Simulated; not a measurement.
# Sn2Cd2S8Li4, r2SCAN: a self-consistent calculation at fixed positions

Program: an electronic-structure code (development build), plane waves with its own PAW datasets. The cell matches entry 4302974 of the Crystallography Open Database, at 0.988 times its volume per atom.

## Input

Lengths are in Å, energies in eV and positions fractional. Keys for the starting density, mixing and convergence are left out.

```yaml
crystal:
  lattice:
    - [7.92335803, 0.0, 0.0]
    - [0.0, 6.94024613, 0.0]
    - [0.0, 0.0, 6.46238463]
  atoms:
    - { symbol: Sn, position: [0.5, 0.16993, 0.80797] }
    - { symbol: Sn, position: [0.0, 0.83007, 0.30797] }
    - { symbol: Cd, position: [0.5, 0.84284, 0.30459] }
    - { symbol: Cd, position: [0.0, 0.15716, 0.80459] }
    - { symbol: S, position: [0.5, 0.18476, 0.1754] }
    - { symbol: S, position: [0.0, 0.81524, 0.6754] }
    - { symbol: S, position: [0.5, 0.84406, 0.6973] }
    - { symbol: S, position: [0.0, 0.15594, 0.1973] }
    - { symbol: S, position: [0.25928, 0.3368, 0.6806] }
    - { symbol: S, position: [0.24072, 0.6632, 0.1806] }
    - { symbol: S, position: [0.74072, 0.3368, 0.6806] }
    - { symbol: S, position: [0.75928, 0.6632, 0.1806] }
    - { symbol: Li, position: [0.2453, 0.3324, 0.304] }
    - { symbol: Li, position: [0.2547, 0.6676, 0.804] }
    - { symbol: Li, position: [0.7547, 0.3324, 0.304] }
    - { symbol: Li, position: [0.7453, 0.6676, 0.804] }
kpoints:
  mp_grid: { grid: [3, 3, 3], shift: [0.0, 0.5, 0.5] }
magnetization:
  spin_polarized: false
scf:
  occupations: { method: fermi_dirac }
  lower_state_search: "off"
hamiltonian:
  pseudopotentials: { kind: paw }
  xc: r2scan
basis:
  ecutwfc: 500
```

## Result

- Free energy: -36696.8842 eV per cell, -2293.5553 eV per atom (its zero depends on the PAW datasets)
- Energy extrapolated to zero smearing: -36696.8842 eV per cell
- Valence electrons: 128
- k-points at the start of the run: 8
- Spin: not polarised

Electrons near each atom are the smooth valence density's integral over a sphere (radii in Å: Sn 1.40, Cd 1.40, S 1.32, Li 1.40). The spheres may overlap, only waves up to 11 Å⁻¹ are summed, and the values aren't ionic charges.

| Atom | Electrons |
|---|---|
| Sn 1 | 12.41 |
| Sn 2 | 12.41 |
| Cd 3 | 18.75 |
| Cd 4 | 18.75 |
| S 5 | 5.43 |
| S 6 | 5.43 |
| S 7 | 5.43 |
| S 8 | 5.43 |
| S 9 | 5.42 |
| S 10 | 5.42 |
| S 11 | 5.42 |
| S 12 | 5.42 |
| Li 13 | 2.89 |
| Li 14 | 2.89 |
| Li 15 | 2.89 |
| Li 16 | 2.89 |

Long-wave Fourier components of the smooth valence density, as its integral over the cell times exp(-iG·r), in electrons:

| h k l | d, Å | Re | Im |
|---|---|---|---|
| 0 1 0 | 6.940 | 25.9 | 0.00 |
| 1 1 0 | 5.221 | 0.00 | -7.56 |
| 1 -1 0 | 5.221 | 0.00 | 7.56 |
| 1 0 1 | 5.008 | 2.79 | 9.70 |
| 1 0 -1 | 5.008 | 2.79 | -9.70 |
| 0 1 1 | 4.729 | 35.6 | -13.1 |
| 0 1 -1 | 4.729 | -35.6 | -13.1 |
| 1 1 1 | 4.061 | 2.21 | 6.61 |
| 1 1 -1 | 4.061 | 2.21 | -6.61 |
| 1 -1 1 | 4.061 | 2.21 | 6.61 |
| 1 -1 -1 | 4.061 | 2.21 | -6.61 |
| 2 0 0 | 3.962 | 42.0 | 0.00 |
| 0 2 0 | 3.470 | -38.5 | 0.00 |
| 2 1 0 | 3.441 | 41.7 | 0.00 |

This state isn't known to be the ground state.
